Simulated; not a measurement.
# Bi2F4, PBE: a self-consistent calculation at fixed positions

Program: an electronic-structure code (development build), plane waves with its own PAW datasets. The cell is a known structure type with other elements put in, then strained and with its atoms displaced. It was generated, and needn't be a real material.

## Input

Lengths are in Å, energies in eV and positions fractional. Keys for the starting density, mixing and convergence are left out.

```yaml
crystal:
  lattice:
    - [3.779928, -0.034753, 0.005585]
    - [-0.034753, 3.766508, 0.022157]
    - [0.00927, 0.036774, 6.225815]
  atoms:
    - { symbol: Bi, position: [0.99158, 0.549441, 0.191888] }
    - { symbol: Bi, position: [0.464455, 0.990518, 0.813923] }
    - { symbol: F, position: [0.938096, 0.544667, 0.652494] }
    - { symbol: F, position: [0.470598, 0.012484, 0.371081] }
    - { symbol: F, position: [0.068935, 0.025482, 0.992472] }
    - { symbol: F, position: [0.483762, 0.503186, 0.004532] }
kpoints:
  mp_grid: { grid: [5, 5, 3], shift: [0.0, 0.0, 0.0] }
magnetization:
  spin_polarized: false
scf:
  occupations: { method: fermi_dirac }
  lower_state_search: "off"
hamiltonian:
  pseudopotentials: { kind: paw }
  xc: pbe
basis:
  ecutwfc: 420
```

## Result

- Free energy: -28021.1374 eV per cell, -4670.1896 eV per atom (its zero depends on the PAW datasets)
- Energy extrapolated to zero smearing: -28021.0843 eV per cell
- Valence electrons: 58
- k-points at the start of the run: 38
- Spin: not polarised

Electrons near each atom are the smooth valence density's integral over a sphere (radii in Å: Bi 1.40, F 0.96). The spheres may overlap, only waves up to 11 Å⁻¹ are summed, and the values aren't ionic charges.

| Atom | Electrons |
|---|---|
| Bi 1 | 12.73 |
| Bi 2 | 13.04 |
| F 3 | 6.63 |
| F 4 | 6.61 |
| F 5 | 6.92 |
| F 6 | 6.83 |

Long-wave Fourier components of the smooth valence density, as its integral over the cell times exp(-iG·r), in electrons:

| h k l | d, Å | Re | Im |
|---|---|---|---|
| 0 0 1 | 6.226 | 13.9 | 0.56 |
| 1 0 0 | 3.779 | -0.62 | -3.44 |
| 0 1 0 | 3.766 | 0.68 | 3.85 |
| 0 1 1 | 3.239 | -0.05 | 6.79 |
| 1 0 1 | 3.235 | -0.20 | -10.6 |
| 1 0 -1 | 3.226 | 0.46 | 2.76 |
| 0 1 -1 | 3.205 | -0.75 | -7.21 |
| 0 0 2 | 3.113 | -2.87 | 0.92 |
| 1 -1 0 | 2.693 | -12.4 | -8.85 |
| 1 1 0 | 2.643 | -14.1 | -3.62 |
| 1 -1 -1 | 2.477 | 9.81 | 0.61 |
| 1 -1 1 | 2.466 | 10.8 | 0.82 |
| 1 1 1 | 2.442 | 13.5 | -2.02 |
| 1 1 -1 | 2.424 | 7.04 | -1.40 |

This state isn't known to be the ground state.
